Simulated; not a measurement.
# Au2Br6Cs2, PBE0: a self-consistent calculation at fixed positions

Program: an electronic-structure code (development build), plane waves with its own PAW datasets. The cell is strained, with displaced atoms. It was generated, and needn't be a real material.

## Input

Lengths are in Å, energies in eV and positions fractional. Keys for the starting density, mixing and convergence are left out.

```yaml
crystal:
  lattice:
    - [0.002979, 7.671765, -0.031351]
    - [7.728502, 0.002979, -0.023841]
    - [3.883113, 3.860217, -5.827636]
  atoms:
    - { symbol: Au, position: [0.016345, 0.031358, 0.008627] }
    - { symbol: Au, position: [0.523394, 0.473406, 0.961996] }
    - { symbol: Br, position: [0.244829, 0.197837, 0.012159] }
    - { symbol: Br, position: [0.197818, 0.786455, 0.022065] }
    - { symbol: Br, position: [0.742729, 0.759072, 0.046263] }
    - { symbol: Br, position: [0.793451, 0.232706, 0.032625] }
    - { symbol: Br, position: [0.734913, 0.724465, 0.550257] }
    - { symbol: Br, position: [0.251592, 0.259418, 0.423965] }
    - { symbol: Cs, position: [0.742356, 0.272378, 0.491413] }
    - { symbol: Cs, position: [0.239879, 0.723249, 0.525615] }
kpoints:
  mp_grid: { grid: [2, 2, 2], shift: [0, 0, 0] }
magnetization:
  spin_polarized: false
scf:
  occupations: { method: fermi_dirac }
hamiltonian:
  pseudopotentials: { kind: paw }
  xc: pbe0
basis:
  ecutwfc: 420
```

## Result

The hybrid ran on the mesh above. Its free energy and density were then corrected to a 3×3×3 mesh, by adding the change that a PBE run showed between the two meshes.

- Free energy: -54365.6041 eV per cell, -5436.5604 eV per atom (its zero depends on the PAW datasets)
- Valence electrons: 98
- k-points at the start of the run: 8
- Spin: not polarised

Electrons near each atom are the smooth valence density's integral over a sphere (radii in Å: Au 1.40, Br 1.40, Cs 1.40). The spheres may overlap, only waves up to 11 Å⁻¹ are summed, and the values aren't ionic charges.

| Atom | Electrons |
|---|---|
| Au 1 | 18.20 |
| Au 2 | 17.77 |
| Br 3 | 6.39 |
| Br 4 | 6.20 |
| Br 5 | 6.03 |
| Br 6 | 6.25 |
| Br 7 | 6.17 |
| Br 8 | 6.05 |
| Cs 9 | 6.68 |
| Cs 10 | 6.68 |

Long-wave Fourier components of the smooth valence density, as its integral over the cell times exp(-iG·r), in electrons:

| h k l | d, Å | Re | Im |
|---|---|---|---|
| 0 1 1 | 6.450 | 3.06 | -11.7 |
| 1 0 1 | 6.423 | 2.11 | -5.28 |
| 0 1 0 | 6.414 | 0.59 | -5.89 |
| 1 0 0 | 6.375 | 2.83 | 0.88 |
| 0 0 1 | 5.800 | 31.1 | -1.08 |
| 1 1 1 | 5.447 | 28.9 | -1.83 |
| 1 -1 0 | 5.443 | 31.0 | -5.92 |
| 1 1 2 | 3.990 | 28.0 | -2.45 |
| 1 -1 1 | 3.972 | 30.1 | -2.80 |
| 1 -1 -1 | 3.966 | 27.6 | -5.02 |
| 1 1 0 | 3.951 | 28.3 | -5.79 |
| 0 2 1 | 3.864 | 26.2 | 4.53 |
| 2 0 1 | 3.836 | 29.1 | -0.86 |
| 0 1 2 | 3.466 | 10.4 | -11.8 |

This state isn't known to be the ground state.
